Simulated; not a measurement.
# Nd2Fe2Si4, PBE: a self-consistent calculation at fixed positions

Program: an electronic-structure code (development build), plane waves with its own PAW datasets. The cell is strained, with displaced atoms. It was generated, and needn't be a real material.

## Input

Lengths are in Å, energies in eV and positions fractional. Keys for the starting density, mixing and convergence are left out.

```yaml
crystal:
  lattice:
    - [3.997619, 0.050823, -0.052417]
    - [1.893106, -8.365722, -0.10335]
    - [0.051415, -0.036381, -4.071176]
  atoms:
    - { symbol: Nd, position: [0.090222, 0.79256, 0.7265] }
    - { symbol: Nd, position: [0.86762, 0.2136, 0.254238] }
    - { symbol: Fe, position: [0.742386, 0.485673, 0.740536] }
    - { symbol: Fe, position: [0.241506, 0.504229, 0.287578] }
    - { symbol: Si, position: [0.465724, 0.072653, 0.753487] }
    - { symbol: Si, position: [0.544585, 0.918667, 0.283585] }
    - { symbol: Si, position: [0.313896, 0.353118, 0.750746] }
    - { symbol: Si, position: [0.679307, 0.642563, 0.250894] }
kpoints:
  mp_grid: { grid: [5, 2, 5], shift: [0.5, 0.5, 0.5] }
magnetization:
  spin_polarized: false
scf:
  occupations: { method: fermi_dirac }
  lower_state_search: "off"
hamiltonian:
  pseudopotentials: { kind: paw }
  xc: pbe
basis:
  ecutwfc: 420
```

## Result

- Free energy: -26167.9755 eV per cell, -3270.9969 eV per atom (its zero depends on the PAW datasets)
- Energy extrapolated to zero smearing: -26167.4261 eV per cell
- Valence electrons: 76
- k-points at the start of the run: 25
- Spin: not polarised

Electrons near each atom are the smooth valence density's integral over a sphere (radii in Å: Nd 1.40, Fe 1.40, Si 1.40). The spheres may overlap, only waves up to 11 Å⁻¹ are summed, and the values aren't ionic charges.

| Atom | Electrons |
|---|---|
| Nd 1 | 11.62 |
| Nd 2 | 11.61 |
| Fe 3 | 16.00 |
| Fe 4 | 16.01 |
| Si 5 | 3.58 |
| Si 6 | 3.62 |
| Si 7 | 3.89 |
| Si 8 | 3.79 |

Long-wave Fourier components of the smooth valence density, as the integral over the cell of the density times exp(-iG·r), in electrons:

| h k l | d, Å | Re | Im |
|---|---|---|---|
| 0 1 0 | 8.388 | -22.5 | -0.98 |
| 0 2 0 | 4.194 | 11.8 | 2.44 |
| 0 0 1 | 4.070 | -5.90 | 0.30 |
| 1 0 0 | 3.910 | 7.97 | 1.87 |
| 1 1 0 | 3.865 | 9.93 | 1.68 |
| 0 1 1 | 3.688 | -6.88 | -1.08 |
| 0 1 -1 | 3.635 | 12.9 | -1.30 |
| 1 -1 0 | 3.291 | -7.11 | -0.84 |
| 1 2 0 | 3.212 | -7.21 | -0.73 |
| 0 2 1 | 2.948 | -11.5 | -0.12 |
| 0 2 -1 | 2.894 | 6.31 | -1.05 |
| 1 0 1 | 2.850 | -12.8 | 2.11 |
| 1 1 1 | 2.845 | 12.1 | -1.53 |
| 0 3 0 | 2.796 | -27.6 | -1.51 |

This state isn't known to be the ground state. Spin polarisation was switched off, and a magnetic state may lie much lower.
